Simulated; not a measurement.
# Sm4Se3O4, r2SCAN: a self-consistent calculation at fixed positions

Program: an electronic-structure code (development build), plane waves with its own PAW datasets. The cell is disordered. It was generated, and needn't be a real material.

## Input

Lengths are in Å, energies in eV and positions fractional. Keys for the starting density, mixing and convergence are left out.

```yaml
crystal:
  lattice:
    - [6.372654, 1.424486, -0.235696]
    - [1.41879, 5.565265, 0.883991]
    - [0.333165, -0.499447, 6.587073]
  atoms:
    - { symbol: Sm, position: [0.411754, 0.177188, 0.148535] }
    - { symbol: Sm, position: [0.833676, 0.369299, 0.170065] }
    - { symbol: Sm, position: [0.907749, 0.854324, 0.90755] }
    - { symbol: Sm, position: [0.10842, 0.271268, 0.708275] }
    - { symbol: Se, position: [0.575911, 0.986845, 0.568921] }
    - { symbol: Se, position: [0.653515, 0.357453, 0.575496] }
    - { symbol: Se, position: [0.196169, 0.836577, 0.25534] }
    - { symbol: O, position: [0.124831, 0.851406, 0.574397] }
    - { symbol: O, position: [0.424791, 0.738858, 0.617209] }
    - { symbol: O, position: [0.250318, 0.49246, 0.427755] }
    - { symbol: O, position: [0.367914, 0.500547, 0.764986] }
kpoints:
  mp_grid: { grid: [3, 4, 3], shift: [0.0, 0.5, 0.5] }
magnetization:
  spin_polarized: false
scf:
  occupations: { method: fermi_dirac }
  lower_state_search: standard
hamiltonian:
  pseudopotentials: { kind: paw }
  xc: r2scan
basis:
  ecutwfc: 500
```

## Result

- Free energy: -51714.1423 eV per cell, -4701.2857 eV per atom (its zero depends on the PAW datasets)
- Energy extrapolated to zero smearing: -51713.8393 eV per cell
- Valence electrons: 136
- k-points at the start of the run: 18
- Spin: not polarised

Electrons near each atom are the smooth valence density's integral over a sphere (radii in Å: Sm 1.40, Se 1.40, O 0.95). The spheres may overlap, only waves up to 11 Å⁻¹ are summed, and the values aren't ionic charges.

| Atom | Electrons |
|---|---|
| Sm 1 | 13.73 |
| Sm 2 | 13.76 |
| Sm 3 | 13.76 |
| Sm 4 | 13.69 |
| Se 5 | 15.23 |
| Se 6 | 15.18 |
| Se 7 | 15.10 |
| O 8 | 5.48 |
| O 9 | 5.51 |
| O 10 | 5.54 |
| O 11 | 5.50 |

Long-wave Fourier components of the smooth valence density, as its integral over the cell times exp(-iG·r), in electrons:

| h k l | d, Å | Re | Im |
|---|---|---|---|
| 0 0 1 | 6.579 | -18.0 | 5.47 |
| 1 0 0 | 5.856 | -4.06 | -8.15 |
| 1 1 0 | 5.190 | 11.1 | 5.86 |
| 0 1 0 | 5.186 | 7.31 | -11.2 |
| 1 0 -1 | 4.484 | 27.6 | 3.81 |
| 0 1 1 | 4.295 | 2.61 | -0.98 |
| 1 0 1 | 4.272 | 11.7 | 1.89 |
| 1 1 1 | 4.200 | -14.7 | -2.49 |
| 1 1 -1 | 3.960 | -1.46 | 10.5 |
| 0 1 -1 | 3.882 | 1.68 | 2.49 |
| 0 0 2 | 3.289 | -8.03 | -34.0 |
| 2 1 0 | 3.238 | 12.7 | -9.58 |
| 1 -1 0 | 3.235 | -13.7 | -12.2 |
| 1 -1 -1 | 3.014 | 37.9 | -27.4 |

This state isn't known to be the ground state.
